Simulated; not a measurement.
# ZrCs2Cl6, PBE: a self-consistent calculation at fixed positions

Program: an electronic-structure code (development build), plane waves with its own PAW datasets. The cell is a known structure type with other elements put in, at an estimated volume. It was generated, and needn't be a real material.

## Input

Lengths are in Å, energies in eV and positions fractional. Keys for the starting density, mixing and convergence are left out.

```yaml
crystal:
  lattice:
    - [0.0, 4.926091, 4.926091]
    - [4.926091, 0.0, 4.926091]
    - [4.926091, 4.926091, 0.0]
  atoms:
    - { symbol: Zr, position: [0.0, 0.0, 0.0] }
    - { symbol: Cs, position: [0.25, 0.25, 0.25] }
    - { symbol: Cs, position: [0.75, 0.75, 0.75] }
    - { symbol: Cl, position: [0.765, 0.235, 0.235] }
    - { symbol: Cl, position: [0.235, 0.765, 0.235] }
    - { symbol: Cl, position: [0.235, 0.765, 0.765] }
    - { symbol: Cl, position: [0.765, 0.235, 0.765] }
    - { symbol: Cl, position: [0.235, 0.235, 0.765] }
    - { symbol: Cl, position: [0.765, 0.765, 0.235] }
kpoints:
  mp_grid: { grid: [3, 3, 3], shift: [0.0, 0.0, 0.0] }
magnetization:
  spin_polarized: false
scf:
  occupations: { method: fermi_dirac }
  lower_state_search: "off"
hamiltonian:
  pseudopotentials: { kind: paw }
  xc: pbe
basis:
  ecutwfc: 420
```

## Result

- Free energy: -22018.7219 eV per cell, -2446.5247 eV per atom (its zero depends on the PAW datasets)
- Energy extrapolated to zero smearing: -22018.7219 eV per cell
- Valence electrons: 72
- k-points at the start of the run: 4
- Spin: not polarised

Electrons near each atom are the smooth valence density's integral over a sphere (radii in Å: Zr 1.40, Cs 1.40, Cl 1.28). The spheres may overlap, only waves up to 11 Å⁻¹ are summed, and the values aren't ionic charges.

| Atom | Electrons |
|---|---|
| Zr 1 | 10.61 |
| Cs 2 | 6.71 |
| Cs 3 | 6.71 |
| Cl 4 | 6.34 |
| Cl 5 | 6.34 |
| Cl 6 | 6.34 |
| Cl 7 | 6.34 |
| Cl 8 | 6.34 |
| Cl 9 | 6.34 |

Long-wave Fourier components of the smooth valence density, as its integral over the cell times exp(-iG·r), in electrons:

| h k l | d, Å | Re | Im |
|---|---|---|---|
| 0 0 1 | 5.688 | 12.7 | 0.00 |
| 0 1 0 | 5.688 | 12.7 | 0.00 |
| 1 0 0 | 5.688 | 12.7 | 0.00 |
| 1 1 1 | 5.688 | 12.7 | 0.00 |
| 0 1 1 | 4.926 | 8.46 | 0.00 |
| 1 0 1 | 4.926 | 8.46 | 0.00 |
| 1 1 0 | 4.926 | 8.46 | 0.00 |
| 0 1 -1 | 3.483 | 6.45 | 0.00 |
| 1 0 -1 | 3.483 | 6.45 | 0.00 |
| 1 1 2 | 3.483 | 6.45 | 0.00 |
| 1 2 1 | 3.483 | 6.45 | 0.00 |
| 1 -1 0 | 3.483 | 6.45 | 0.00 |
| 2 1 1 | 3.483 | 6.45 | 0.00 |
| 0 1 2 | 2.970 | 5.13 | 0.00 |

This state isn't known to be the ground state.
